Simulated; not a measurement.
# F3Eu, LDA +U with spin-orbit coupling: a self-consistent calculation at fixed positions

Program: an electronic-structure code (development build), plane waves with its own PAW datasets. The cell is a known structure type with other elements put in, at an estimated volume. It was generated, and needn't be a real material.

## Input

Lengths are in Å, energies in eV and positions fractional. Keys for the starting density, mixing and convergence are left out.

```yaml
crystal:
  lattice:
    - [0.0, 3.777143, 0.0]
    - [3.777143, 0.0, 0.0]
    - [1.888571, 1.888571, -3.295104]
  atoms:
    - { symbol: F, position: [0.25, 0.75, 0.5] }
    - { symbol: F, position: [0.75, 0.25, 0.5] }
    - { symbol: Eu, position: [0.0, 0.0, 0.0], spin: 7, spin_axis: [-0.41898, 0.00499, 0.90798] }
    - { symbol: F, position: [0.5, 0.5, 0.0] }
kpoints:
  mp_grid: { grid: [6, 6, 6], shift: [0.0, 0.0, 0.5] }
magnetization:
  noncollinear: true
  spin_orbit: true
scf:
  occupations: { method: fermi_dirac }
hamiltonian:
  pseudopotentials: { kind: paw_fr }
  xc: lda
  hubbard:
    projectors: all-electron-ortho-atomic
    sites: [{ species: Eu, l: f, u_eff: 6.63 }]
basis:
  ecutwfc: 420
```

## Result

- Free energy: -10961.0202 eV per cell, -2740.2551 eV per atom (its zero depends on the PAW datasets)
- Energy extrapolated to zero smearing: -10961.0199 eV per cell
- Valence electrons: 38
- k-points at the start of the run: 108
- Spin: spinor wavefunctions
- Total spin moment of the cell: about (0.0, 0.0, 5.9) μB

Electrons near each atom are the smooth valence density's integral over a sphere (radii in Å: F 0.96, Eu 1.40). The spheres may overlap, only waves up to 11 Å⁻¹ are summed, and the values aren't ionic charges. The spin moments are the program's own, under a smooth weight round each atom that overlaps its neighbours', so an atom can show some of a neighbour's spin and they needn't add up to the total.

| Atom | Electrons | Spin moment (x, y, z), μB |
|---|---|---|
| F 1 | 6.70 | 0.00, 0.00, 0.05 |
| F 2 | 6.70 | 0.00, 0.00, 0.05 |
| Eu 3 | 14.35 | -0.01, 0.00, 5.69 |
| F 4 | 6.68 | 0.00, 0.00, 0.02 |

Eigenvalues of the Hubbard occupation matrices (spin and orbital together):

- Eu 3 4f: 0.00 0.00 0.00 0.00 0.01 0.01 0.01 0.03 0.99 0.99 0.99 0.99 0.99 0.99

Long-wave Fourier components of the smooth valence density, as the integral over the cell of the density times exp(-iG·r), in electrons:

| h k l | d, Å | Re | Im |
|---|---|---|---|
| 0 0 1 | 3.295 | 4.46 | 0.00 |
| 0 1 0 | 3.277 | 4.39 | 0.00 |
| 1 0 0 | 3.277 | 4.39 | 0.00 |
| 0 1 1 | 3.277 | 4.39 | 0.00 |
| 1 0 1 | 3.277 | 4.39 | 0.00 |
| 1 -1 0 | 2.671 | 3.39 | 0.00 |
| 1 1 1 | 2.671 | 3.39 | 0.00 |
| 1 1 0 | 2.075 | 18.6 | 0.00 |
| 1 -1 1 | 2.075 | 18.6 | 0.00 |
| 1 -1 -1 | 2.075 | 18.6 | 0.00 |
| 1 1 2 | 2.075 | 18.6 | 0.00 |
| 0 1 -1 | 1.899 | 1.63 | 0.00 |
| 1 0 -1 | 1.899 | 1.63 | 0.00 |
| 0 1 2 | 1.899 | 1.63 | 0.00 |

This state isn't known to be the ground state.
